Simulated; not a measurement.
# BaTiO3, BLYP: a self-consistent calculation at fixed positions

Program: an electronic-structure code (development build), plane waves with its own PAW datasets. The cell matches entry 1559963 of the Crystallography Open Database, at 0.988 times its volume per atom.

## Input

Lengths are in Å, energies in eV and positions fractional. Keys for the starting density, mixing and convergence are left out.

```yaml
crystal:
  lattice:
    - [4.0196794, 0.0, 0.0]
    - [0.0, 4.0196794, 0.0]
    - [0.0, 0.0, 4.0196794]
  atoms:
    - { symbol: Ba, position: [0.0, 0.0, 0.0] }
    - { symbol: Ti, position: [0.5, 0.5, 0.5] }
    - { symbol: O, position: [0.5, 0.5, 0.0] }
    - { symbol: O, position: [0.0, 0.5, 0.5] }
    - { symbol: O, position: [0.5, 0.0, 0.5] }
kpoints:
  mp_grid: { grid: [5, 5, 5], shift: [0.0, 0.0, 0.0] }
magnetization:
  spin_polarized: false
scf:
  occupations: { method: tetrahedron }
  lower_state_search: "off"
hamiltonian:
  pseudopotentials: { kind: paw }
  xc: blyp
basis:
  ecutwfc: 420
```

## Result

- Free energy: -10190.7448 eV per cell, -2038.1490 eV per atom (its zero depends on the PAW datasets)
- Valence electrons: 40
- k-points at the start of the run: 10
- Spin: not polarised

Electrons near each atom are the smooth valence density's integral over a sphere (radii in Å: Ba 1.40, Ti 1.40, O 0.95). The spheres may overlap, only waves up to 11 Å⁻¹ are summed, and the values aren't ionic charges.

| Atom | Electrons |
|---|---|
| Ba 1 | 7.45 |
| Ti 2 | 11.60 |
| O 3 | 5.72 |
| O 4 | 5.72 |
| O 5 | 5.72 |

Long-wave Fourier components of the smooth valence density, as its integral over the cell times exp(-iG·r), in electrons:

| h k l | d, Å | Re | Im |
|---|---|---|---|
| 0 0 1 | 4.020 | -8.53 | 0.00 |
| 0 1 0 | 4.020 | -8.53 | 0.00 |
| 1 0 0 | 4.020 | -8.53 | 0.00 |
| 0 1 1 | 2.842 | 5.57 | 0.00 |
| 0 1 -1 | 2.842 | 5.57 | 0.00 |
| 1 0 1 | 2.842 | 5.57 | 0.00 |
| 1 0 -1 | 2.842 | 5.57 | 0.00 |
| 1 1 0 | 2.842 | 5.57 | 0.00 |
| 1 -1 0 | 2.842 | 5.57 | 0.00 |
| 1 1 1 | 2.321 | 7.15 | 0.00 |
| 1 1 -1 | 2.321 | 7.15 | 0.00 |
| 1 -1 1 | 2.321 | 7.15 | 0.00 |
| 1 -1 -1 | 2.321 | 7.15 | 0.00 |
| 0 0 2 | 2.010 | 15.0 | 0.00 |

This state isn't known to be the ground state.
